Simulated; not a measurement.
# ErCo2Si2, PBE +U: a self-consistent calculation at fixed positions

Program: an electronic-structure code (development build), plane waves with its own PAW datasets. The cell is a known structure type with other elements put in, then strained and with its atoms displaced. It was generated, and needn't be a real material.

## Input

Lengths are in Å, energies in eV and positions fractional. Keys for the starting density, mixing and convergence are left out.

```yaml
crystal:
  lattice:
    - [-0.050499, 3.98026, 0.10783]
    - [3.95071, -0.050499, -0.019272]
    - [1.973426, 1.834396, -4.706676]
  atoms:
    - { symbol: Er, position: [0.983868, 0.020555, 0.952031], spin: 3.0 }
    - { symbol: Co, position: [0.683602, 0.201214, 0.484383], spin: 3.0 }
    - { symbol: Co, position: [0.209969, 0.652899, 0.525866], spin: 3.0 }
    - { symbol: Si, position: [0.330068, 0.30618, 0.291458], spin: 0.0 }
    - { symbol: Si, position: [0.590946, 0.586359, 0.816636], spin: 0.0 }
kpoints:
  mp_grid: { grid: [5, 5, 4], shift: [0.0, 0.5, 0.0] }
magnetization:
  spin_polarized: true
scf:
  occupations: { method: fermi_dirac, width: 0.0551 }
hamiltonian:
  pseudopotentials: { kind: paw }
  xc: pbe
  hubbard:
    projectors: atomic
    sites: [{ species: Co, l: d, u: 3.92, j: 0.45 }]
basis:
  ecutwfc: 420
```

## Result

- Free energy: -23608.8537 eV per cell, -4721.7707 eV per atom (its zero depends on the PAW datasets)
- Energy extrapolated to zero smearing: -23608.8263 eV per cell
- Valence electrons: 64
- k-points at the start of the run: 51
- Spin: collinear
- Total spin moment of the cell: about 4.8 μB

Electrons near each atom are the smooth valence density's integral over a sphere (radii in Å: Er 1.40, Co 1.39, Si 1.40). The spheres may overlap, only waves up to 11 Å⁻¹ are summed, and the values aren't ionic charges. The spin moments are the program's own, from other spheres that don't overlap.

| Atom | Electrons | Spin moment, μB |
|---|---|---|
| Er 1 | 20.08 | 2.67 |
| Co 2 | 17.09 | 1.14 |
| Co 3 | 17.05 | 1.06 |
| Si 4 | 4.34 | -0.03 |
| Si 5 | 3.74 | -0.01 |

Long-wave Fourier components of the smooth valence density, as its integral over the cell times exp(-iG·r), in electrons:

| h k l | d, Å | Re | Im |
|---|---|---|---|
| 0 0 1 | 4.745 | -12.0 | 6.23 |
| 1 0 0 | 3.739 | 11.7 | 0.26 |
| 0 1 1 | 3.658 | 13.7 | 3.04 |
| 0 1 0 | 3.635 | 10.2 | -4.68 |
| 1 0 1 | 3.597 | 17.8 | 8.36 |
| 1 -1 0 | 2.837 | -8.32 | 5.97 |
| 1 1 1 | 2.767 | -2.73 | -12.7 |
| 1 0 -1 | 2.544 | 12.2 | -2.54 |
| 1 -1 -1 | 2.485 | 35.1 | -2.89 |
| 0 1 2 | 2.480 | 13.9 | 6.40 |
| 0 1 -1 | 2.459 | 17.4 | -1.78 |
| 1 1 0 | 2.424 | 27.7 | 15.5 |
| 1 0 2 | 2.412 | 2.52 | 5.67 |
| 1 -1 1 | 2.388 | 30.7 | 2.92 |

This state isn't known to be the ground state. An open f shell has many self-consistent states, and a run often ends in a higher one.
